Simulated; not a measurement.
# Hg3Sr3O6, PBE: a self-consistent calculation at fixed positions

Program: an electronic-structure code (development build), plane waves with its own PAW datasets. The cell is a known structure type with other elements put in, then strained and with its atoms displaced. It was generated, and needn't be a real material.

## Input

Lengths are in Å, energies in eV and positions fractional. Keys for the starting density, mixing and convergence are left out.

```yaml
crystal:
  lattice:
    - [3.922383, -0.010716, 0.018603]
    - [-1.970472, 3.406992, 0.012783]
    - [0.092166, 0.126341, 19.362228]
  atoms:
    - { symbol: Hg, position: [0.381062, 0.995887, 0.668057] }
    - { symbol: Hg, position: [0.004204, 0.371748, 0.329592] }
    - { symbol: Hg, position: [0.613994, 0.634914, 0.00234] }
    - { symbol: Sr, position: [0.368618, 0.008191, 0.165977] }
    - { symbol: Sr, position: [0.98868, 0.360027, 0.83263] }
    - { symbol: Sr, position: [0.622972, 0.627828, 0.498225] }
    - { symbol: O, position: [0.631398, 0.620976, 0.100955] }
    - { symbol: O, position: [0.355732, 0.9755, 0.771529] }
    - { symbol: O, position: [0.006459, 0.382126, 0.436303] }
    - { symbol: O, position: [0.622153, 0.621093, 0.896407] }
    - { symbol: O, position: [0.011069, 0.383801, 0.228969] }
    - { symbol: O, position: [0.378069, 0.989761, 0.564283] }
kpoints:
  mp_grid: { grid: [5, 5, 1], shift: [0.5, 0.5, 0.5] }
magnetization:
  spin_polarized: false
scf:
  occupations: { method: fermi_dirac }
  lower_state_search: "off"
hamiltonian:
  pseudopotentials: { kind: paw }
  xc: pbe
basis:
  ecutwfc: 420
```

## Result

- Free energy: -55482.7544 eV per cell, -4623.5629 eV per atom (its zero depends on the PAW datasets)
- Energy extrapolated to zero smearing: -55482.7544 eV per cell
- Valence electrons: 126
- k-points at the start of the run: 13
- Spin: not polarised

Electrons near each atom are the smooth valence density's integral over a sphere (radii in Å: Hg 1.40, Sr 1.40, O 0.95). The spheres may overlap, only waves up to 11 Å⁻¹ are summed, and the values aren't ionic charges.

| Atom | Electrons |
|---|---|
| Hg 1 | 18.74 |
| Hg 2 | 18.76 |
| Hg 3 | 18.82 |
| Sr 4 | 8.08 |
| Sr 5 | 8.10 |
| Sr 6 | 8.09 |
| O 7 | 5.67 |
| O 8 | 5.62 |
| O 9 | 5.59 |
| O 10 | 5.59 |
| O 11 | 5.65 |
| O 12 | 5.61 |

Long-wave Fourier components of the smooth valence density, as the integral over the cell of the density times exp(-iG·r), in electrons:

| h k l | d, Å | Re | Im |
|---|---|---|---|
| 0 0 1 | 19.360 | 0.71 | -0.37 |
| 0 0 2 | 9.680 | -0.90 | -0.64 |
| 0 0 3 | 6.453 | 16.2 | -0.52 |
| 0 0 4 | 4.840 | 1.59 | -1.54 |
| 0 0 5 | 3.872 | -1.50 | -2.40 |
| 1 -1 0 | 3.406 | -12.1 | 2.90 |
| 0 1 0 | 3.401 | -11.3 | 1.44 |
| 1 0 0 | 3.390 | -12.4 | -1.28 |
| 0 1 1 | 3.357 | -23.8 | 40.7 |
| 1 -1 1 | 3.356 | 46.3 | -1.03 |
| 1 -1 -1 | 3.354 | 8.54 | 2.10 |
| 1 0 1 | 3.347 | -4.70 | -7.45 |
| 0 1 -1 | 3.343 | -2.33 | -7.85 |
| 1 0 -1 | 3.331 | -22.5 | 40.0 |

This state isn't known to be the ground state.
